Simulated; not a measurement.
# Ga4Ni2Sc2O, PBE: a self-consistent calculation at fixed positions

Program: an electronic-structure code (development build), plane waves with its own PAW datasets. The cell is a crystal's, with a point defect. It was generated, and needn't be a real material.

## Input

Lengths are in Å, energies in eV and positions fractional. Keys for the starting density, mixing and convergence are left out.

```yaml
crystal:
  lattice:
    - [4.008873, 0.046987, 0.003853]
    - [1.948848, -4.659696, -0.078453]
    - [-0.006172, -0.108839, -6.458969]
  atoms:
    - { symbol: Ga, position: [0.384194, 0.251987, 0.067493] }
    - { symbol: Ga, position: [0.671839, 0.721348, 0.544074] }
    - { symbol: Ga, position: [0.648396, 0.707971, 0.920799] }
    - { symbol: Ga, position: [0.330534, 0.274777, 0.41191] }
    - { symbol: Ni, position: [0.173903, 0.60331, 0.771249] }
    - { symbol: Ni, position: [0.792864, 0.39955, 0.251614] }
    - { symbol: Sc, position: [0.958528, 0.161994, 0.750123] }
    - { symbol: Sc, position: [0.094655, 0.787318, 0.254369] }
    - { symbol: O, position: [0.518228, 0.965234, 0.719331] }
kpoints:
  mp_grid: { grid: [5, 4, 3], shift: [0.0, 0.0, 0.5] }
magnetization:
  spin_polarized: false
scf:
  occupations: { method: fermi_dirac, width: 0.0138 }
  lower_state_search: "off"
hamiltonian:
  pseudopotentials: { kind: paw }
  xc: pbe
total_charge: 1
basis:
  ecutwfc: 420
```

## Result

- Free energy: -31664.3697 eV per cell, -3518.2633 eV per atom (its zero depends on the PAW datasets)
- Energy extrapolated to zero smearing: -31664.3678 eV per cell
- Valence electrons: 115
- k-points at the start of the run: 31
- Spin: not polarised

Electrons near each atom are the smooth valence density's integral over a sphere (radii in Å: Ga 1.40, Ni 1.38, Sc 1.40, O 0.95). The spheres may overlap, only waves up to 11 Å⁻¹ are summed, and the values aren't ionic charges.

| Atom | Electrons |
|---|---|
| Ga 1 | 12.36 |
| Ga 2 | 13.31 |
| Ga 3 | 13.06 |
| Ga 4 | 12.44 |
| Ni 5 | 17.93 |
| Ni 6 | 17.98 |
| Sc 7 | 9.67 |
| Sc 8 | 9.60 |
| O 9 | 5.98 |

Long-wave Fourier components of the smooth valence density, as its integral over the cell times exp(-iG·r), in electrons:

| h k l | d, Å | Re | Im |
|---|---|---|---|
| 0 0 1 | 6.456 | 0.51 | 3.07 |
| 0 1 0 | 4.680 | -20.7 | 1.98 |
| 0 1 1 | 3.852 | -23.9 | 5.46 |
| 0 1 -1 | 3.729 | 20.2 | -7.05 |
| 1 0 0 | 3.716 | -3.84 | 0.92 |
| 1 1 0 | 3.654 | -14.9 | -0.23 |
| 1 0 -1 | 3.241 | -8.89 | -2.48 |
| 0 0 2 | 3.228 | -21.8 | 7.07 |
| 1 0 1 | 3.200 | 5.56 | -1.26 |
| 1 1 1 | 3.196 | -2.60 | -2.84 |
| 1 1 -1 | 3.163 | 9.91 | 8.10 |
| 0 1 2 | 2.700 | 5.81 | -5.73 |
| 0 1 -2 | 2.616 | 12.1 | 7.32 |
| 1 -1 0 | 2.491 | 3.69 | -4.31 |

This state isn't known to be the ground state.
